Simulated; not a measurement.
# BSb, a composed functional with spin-orbit coupling: a self-consistent calculation at fixed positions

Program: an electronic-structure code (development build), plane waves with its own PAW datasets. The cell is a known structure type with other elements put in, then strained and with its atoms displaced. It was generated, and needn't be a real material.

## Input

Lengths are in Å, energies in eV and positions fractional. Keys for the starting density, mixing and convergence are left out.

```yaml
crystal:
  lattice:
    - [0.023469, 2.820316, 2.845521]
    - [2.824451, 0.011398, 2.857591]
    - [2.825002, 2.832938, 0.010847]
  atoms:
    - { symbol: B, position: [0.991073, 0.010932, 0.001789] }
    - { symbol: Sb, position: [0.268771, 0.255038, 0.235907] }
kpoints:
  mp_grid: { grid: [3, 3, 3], shift: [0, 0, 0] }
magnetization:
  noncollinear: true
  spin_orbit: true
scf:
  occupations: { method: fermi_dirac, width: 0.0238 }
hamiltonian:
  pseudopotentials: { kind: paw_fr }
  xc:
    exchange: pbe
    correlation: pbe
    exx: { coeff: 0.432, omega: 0.309 }
basis:
  ecutwfc: 420
```

## Result

The hybrid ran on the mesh above. Its free energy and density were then corrected to a 6×6×6 mesh, by adding the change that a PBE run showed between the two meshes.

- Free energy: -6641.3736 eV per cell, -3320.6868 eV per atom (its zero depends on the PAW datasets)
- Valence electrons: 18
- k-points at the start of the run: 14
- Spin: spinor wavefunctions, with every site's spin moment under 0.01 μB

Electrons near each atom are the smooth valence density's integral over a sphere (radii in Å: B 1.15, Sb 1.40). The spheres may overlap, only waves up to 11 Å⁻¹ are summed, and the values aren't ionic charges.

| Atom | Electrons |
|---|---|
| B 1 | 2.44 |
| Sb 2 | 13.08 |

Long-wave Fourier components of the smooth valence density, as the integral over the cell of the density times exp(-iG·r), in electrons:

| h k l | d, Å | Re | Im |
|---|---|---|---|
| 1 1 1 | 3.281 | 2.14 | 9.43 |
| 0 0 1 | 3.265 | 2.38 | -9.41 |
| 0 1 0 | 3.264 | 1.25 | -9.54 |
| 1 0 0 | 3.245 | 0.46 | -9.27 |
| 1 1 0 | 2.846 | -7.21 | 1.24 |
| 1 0 1 | 2.821 | -7.25 | 0.30 |
| 0 1 1 | 2.813 | -7.23 | -0.56 |
| 1 2 1 | 2.009 | 6.25 | -0.58 |
| 0 1 -1 | 2.004 | 6.21 | -0.72 |
| 2 1 1 | 2.003 | 6.12 | -1.02 |
| 1 1 2 | 2.000 | 6.25 | 0.15 |
| 1 0 -1 | 1.993 | 6.06 | -1.16 |
| 1 -1 0 | 1.983 | 6.11 | -0.45 |
| 2 2 1 | 1.718 | -0.95 | -4.65 |

This state isn't known to be the ground state.
